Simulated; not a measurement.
# Se6Zr2, PBE: a self-consistent calculation at fixed positions

Program: an electronic-structure code (development build), plane waves with its own PAW datasets. The cell is disordered. It was generated, and needn't be a real material.

## Input

Lengths are in Å, energies in eV and positions fractional. Keys for the starting density, mixing and convergence are left out.

```yaml
crystal:
  lattice:
    - [5.855991, -0.030897, -1.403341]
    - [-0.120374, 5.875825, 0.319772]
    - [0.412369, -0.948402, 6.186218]
  atoms:
    - { symbol: Se, position: [0.842569, 0.493891, 0.544442] }
    - { symbol: Se, position: [0.504452, 0.264988, 0.227496] }
    - { symbol: Zr, position: [0.683978, 0.092012, 0.795387] }
    - { symbol: Zr, position: [0.13157, 0.946386, 0.519303] }
    - { symbol: Se, position: [0.192054, 0.786506, 0.039093] }
    - { symbol: Se, position: [0.298092, 0.450347, 0.731781] }
    - { symbol: Se, position: [0.718636, 0.616381, 0.990174] }
    - { symbol: Se, position: [0.04479, 0.3384, 0.186438] }
kpoints:
  mp_grid: { grid: [3, 3, 3], shift: [0.5, 0.0, 0.0] }
magnetization:
  spin_polarized: false
scf:
  occupations: { method: fermi_dirac }
  lower_state_search: "off"
hamiltonian:
  pseudopotentials: { kind: paw }
  xc: pbe
basis:
  ecutwfc: 420
```

## Result

- Free energy: -41180.2725 eV per cell, -5147.5341 eV per atom (its zero depends on the PAW datasets)
- Energy extrapolated to zero smearing: -41180.1541 eV per cell
- Valence electrons: 120
- k-points at the start of the run: 14
- Spin: not polarised

Electrons near each atom are the smooth valence density's integral over a sphere (radii in Å: Se 1.40, Zr 1.40). The spheres may overlap, only waves up to 11 Å⁻¹ are summed, and the values aren't ionic charges.

| Atom | Electrons |
|---|---|
| Se 1 | 14.75 |
| Se 2 | 14.72 |
| Zr 3 | 9.65 |
| Zr 4 | 9.64 |
| Se 5 | 14.72 |
| Se 6 | 14.77 |
| Se 7 | 14.76 |
| Se 8 | 14.74 |

Long-wave Fourier components of the smooth valence density, as its integral over the cell times exp(-iG·r), in electrons:

| h k l | d, Å | Re | Im |
|---|---|---|---|
| 0 0 1 | 6.151 | 13.6 | -1.35 |
| 1 0 0 | 5.930 | 7.85 | -2.95 |
| 0 1 0 | 5.848 | -26.9 | -9.89 |
| 1 0 -1 | 4.685 | -4.15 | 3.00 |
| 0 1 -1 | 4.483 | 11.1 | 14.3 |
| 1 -1 0 | 4.283 | -6.51 | -18.4 |
| 1 1 0 | 4.054 | -0.41 | 0.64 |
| 0 1 1 | 4.029 | -13.3 | 9.27 |
| 1 0 1 | 3.947 | -10.6 | -5.63 |
| 1 1 -1 | 3.725 | 12.5 | 0.03 |
| 1 -1 -1 | 3.591 | 12.5 | -0.22 |
| 1 -1 1 | 3.444 | -11.6 | 9.44 |
| 1 1 1 | 3.123 | -6.22 | 6.05 |
| 0 0 2 | 3.075 | 1.70 | -21.3 |

This state isn't known to be the ground state.
